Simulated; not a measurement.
# S4Ba2, PBE: a self-consistent calculation at fixed positions

Program: an electronic-structure code (development build), plane waves with its own PAW datasets. The cell is a known structure type with other elements put in, at an estimated volume. It was generated, and needn't be a real material. It carries a charge of +2 e.

## Input

Lengths are in Å, energies in eV and positions fractional. Keys for the starting density, mixing and convergence are left out.

```yaml
crystal:
  lattice:
    - [4.195464, 0.0, 0.0]
    - [0.0, 4.195464, 0.0]
    - [0.0, 0.0, 8.559773]
  atoms:
    - { symbol: S, position: [0.0, 0.0, 0.0] }
    - { symbol: S, position: [0.5, 0.5, 0.0] }
    - { symbol: S, position: [0.5, 0.0, 0.63] }
    - { symbol: S, position: [0.0, 0.5, 0.37] }
    - { symbol: Ba, position: [0.5, 0.0, 0.27] }
    - { symbol: Ba, position: [0.0, 0.5, 0.73] }
kpoints:
  mp_grid: { grid: [4, 4, 2], shift: [0.5, 0.5, 0.0] }
magnetization:
  spin_polarized: false
scf:
  occupations: { method: fermi_dirac }
  lower_state_search: "off"
hamiltonian:
  pseudopotentials: { kind: paw }
  xc: pbe
total_charge: 2
basis:
  ecutwfc: 420
```

## Result

- Free energy: -15525.9491 eV per cell, -2587.6582 eV per atom (its zero depends on the PAW datasets)
- Energy extrapolated to zero smearing: -15525.8137 eV per cell
- Valence electrons: 42
- k-points at the start of the run: 6
- Spin: not polarised

Electrons near each atom are the smooth valence density's integral over a sphere (radii in Å: S 1.32, Ba 1.40). The spheres may overlap, only waves up to 11 Å⁻¹ are summed, and the values aren't ionic charges.

| Atom | Electrons |
|---|---|
| S 1 | 4.82 |
| S 2 | 4.82 |
| S 3 | 4.91 |
| S 4 | 4.91 |
| Ba 5 | 7.33 |
| Ba 6 | 7.33 |

Long-wave Fourier components of the smooth valence density, as the integral over the cell of the density times exp(-iG·r), in electrons:

| h k l | d, Å | Re | Im |
|---|---|---|---|
| 0 0 1 | 8.560 | 1.20 | 0.00 |
| 0 0 2 | 4.280 | -3.64 | 0.00 |
| 0 1 1 | 3.767 | 0.00 | -4.55 |
| 0 1 -1 | 3.767 | 0.00 | 4.55 |
| 1 0 1 | 3.767 | 0.00 | 4.55 |
| 1 0 -1 | 3.767 | 0.00 | -4.55 |
| 0 1 2 | 2.996 | 0.00 | -3.33 |
| 0 1 -2 | 2.996 | 0.00 | 3.33 |
| 1 0 2 | 2.996 | 0.00 | 3.33 |
| 1 0 -2 | 2.996 | 0.00 | -3.33 |
| 1 1 0 | 2.967 | -6.70 | 0.00 |
| 1 -1 0 | 2.967 | -6.70 | 0.00 |
| 0 0 3 | 2.853 | 10.1 | 0.00 |
| 1 1 1 | 2.803 | 8.23 | 0.00 |

This state isn't known to be the ground state.
